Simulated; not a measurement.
# YRbSe2, a composed functional: a self-consistent calculation at fixed positions

Program: an electronic-structure code (development build), plane waves with its own PAW datasets. The cell is a known structure type with other elements put in, at an estimated volume. It was generated, and needn't be a real material.

## Input

Lengths are in Å, energies in eV and positions fractional. Keys for the starting density, mixing and convergence are left out.

```yaml
crystal:
  lattice:
    - [4.120693, 0.0, 0.0]
    - [-2.060346, 3.568632, 0.0]
    - [-2.060346, 1.189544, 7.752433]
  atoms:
    - { symbol: "Y", position: [0.5, 0.5, 0.5] }
    - { symbol: Rb, position: [0.0, 0.0, 0.0] }
    - { symbol: Se, position: [0.2309, 0.7691, 0.6927] }
    - { symbol: Se, position: [0.7691, 0.2309, 0.3073] }
kpoints:
  mp_grid: { grid: [5, 5, 3], shift: [0.0, 0.0, 0.5] }
magnetization:
  spin_polarized: false
scf:
  occupations: { method: fermi_dirac }
  lower_state_search: "off"
hamiltonian:
  pseudopotentials: { kind: paw }
  xc:
    exchange: { pbe: { weight: 1.0, kappa: 0.539, mu: 0.1234 } }
    correlation: lyp
basis:
  ecutwfc: 420
```

## Result

- Free energy: -17830.1606 eV per cell, -4457.5401 eV per atom (its zero depends on the PAW datasets)
- Energy extrapolated to zero smearing: -17830.1605 eV per cell
- Valence electrons: 52
- k-points at the start of the run: 24
- Spin: not polarised

Electrons near each atom are the smooth valence density's integral over a sphere (radii in Å: Y 1.40, Rb 1.40, Se 1.40). The spheres may overlap, only waves up to 11 Å⁻¹ are summed, and the values aren't ionic charges.

| Atom | Electrons |
|---|---|
| Y 1 | 8.87 |
| Rb 2 | 7.50 |
| Se 3 | 15.18 |
| Se 4 | 15.18 |

Long-wave Fourier components of the smooth valence density, as its integral over the cell times exp(-iG·r), in electrons:

| h k l | d, Å | Re | Im |
|---|---|---|---|
| 0 0 1 | 7.752 | -12.4 | 0.00 |
| 0 0 2 | 3.876 | -6.95 | 0.00 |
| 0 1 0 | 3.527 | 1.77 | 0.00 |
| 1 0 0 | 3.527 | 1.77 | 0.00 |
| 1 -1 -1 | 3.527 | 1.77 | 0.00 |
| 0 1 1 | 3.412 | -12.2 | 0.00 |
| 1 0 -1 | 3.412 | -12.2 | 0.00 |
| 1 -1 0 | 3.412 | -12.2 | 0.00 |
| 0 1 -1 | 3.041 | 29.2 | 0.00 |
| 1 0 1 | 3.041 | 29.2 | 0.00 |
| 1 -1 -2 | 3.041 | 29.2 | 0.00 |
| 0 1 2 | 2.831 | 10.8 | 0.00 |
| 1 0 -2 | 2.831 | 10.8 | 0.00 |
| 1 -1 1 | 2.831 | 10.8 | 0.00 |

This state isn't known to be the ground state.
